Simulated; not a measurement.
# Fe5Th, PBE: a self-consistent calculation at fixed positions

Program: an electronic-structure code (development build), plane waves with its own PAW datasets. The cell matches entry 1523005 of the Crystallography Open Database, at 0.981 times its volume per atom.

## Input

Lengths are in Å, energies in eV and positions fractional. Keys for the starting density, mixing and convergence are left out.

```yaml
crystal:
  lattice:
    - [5.088505, 0.0, 0.0]
    - [-2.544253, 4.406779, 0.0]
    - [0.0, 0.0, 4.026288]
  atoms:
    - { symbol: Fe, position: [0.3333, 0.6667, 0.0] }
    - { symbol: Fe, position: [0.6666, 0.3333, 0.0] }
    - { symbol: Fe, position: [0.5, 0.0, 0.5] }
    - { symbol: Fe, position: [0.5, 0.5, 0.5] }
    - { symbol: Fe, position: [0.0, 0.5, 0.5] }
    - { symbol: Th, position: [0.0, 0.0, 0.0] }
kpoints:
  mp_grid: { grid: [4, 4, 5], shift: [0.0, 0.0, 0.5] }
magnetization:
  spin_polarized: false
scf:
  occupations: { method: fermi_dirac }
  lower_state_search: "off"
hamiltonian:
  pseudopotentials: { kind: paw }
  xc: pbe
basis:
  ecutwfc: 420
```

## Result

- Free energy: -35634.9596 eV per cell, -5939.1599 eV per atom (its zero depends on the PAW datasets)
- Energy extrapolated to zero smearing: -35634.6756 eV per cell
- Valence electrons: 92
- k-points at the start of the run: 21
- Spin: not polarised

Electrons near each atom are the smooth valence density's integral over a sphere (radii in Å: Fe 1.40, Th 1.40). The spheres may overlap, only waves up to 11 Å⁻¹ are summed, and the values aren't ionic charges.

| Atom | Electrons |
|---|---|
| Fe 1 | 15.93 |
| Fe 2 | 15.93 |
| Fe 3 | 15.89 |
| Fe 4 | 15.90 |
| Fe 5 | 15.90 |
| Th 6 | 8.63 |

Long-wave Fourier components of the smooth valence density, as its integral over the cell times exp(-iG·r), in electrons:

| h k l | d, Å | Re | Im |
|---|---|---|---|
| 0 1 0 | 4.407 | -20.2 | 0.00 |
| 1 0 0 | 4.407 | -20.2 | 0.00 |
| 1 -1 0 | 4.407 | -20.2 | 0.00 |
| 0 0 1 | 4.026 | -6.92 | 0.00 |
| 0 1 1 | 2.972 | 3.74 | 0.00 |
| 0 1 -1 | 2.972 | 3.74 | 0.00 |
| 1 0 1 | 2.972 | 3.73 | 0.00 |
| 1 0 -1 | 2.972 | 3.73 | 0.00 |
| 1 -1 1 | 2.972 | 3.73 | 0.00 |
| 1 -1 -1 | 2.972 | 3.73 | 0.00 |
| 1 1 0 | 2.544 | 12.7 | 0.01 |
| 1 -2 0 | 2.544 | 12.7 | 0.01 |
| 2 -1 0 | 2.544 | 12.7 | 0.01 |
| 0 2 0 | 2.203 | 19.8 | 0.00 |

This state isn't known to be the ground state.
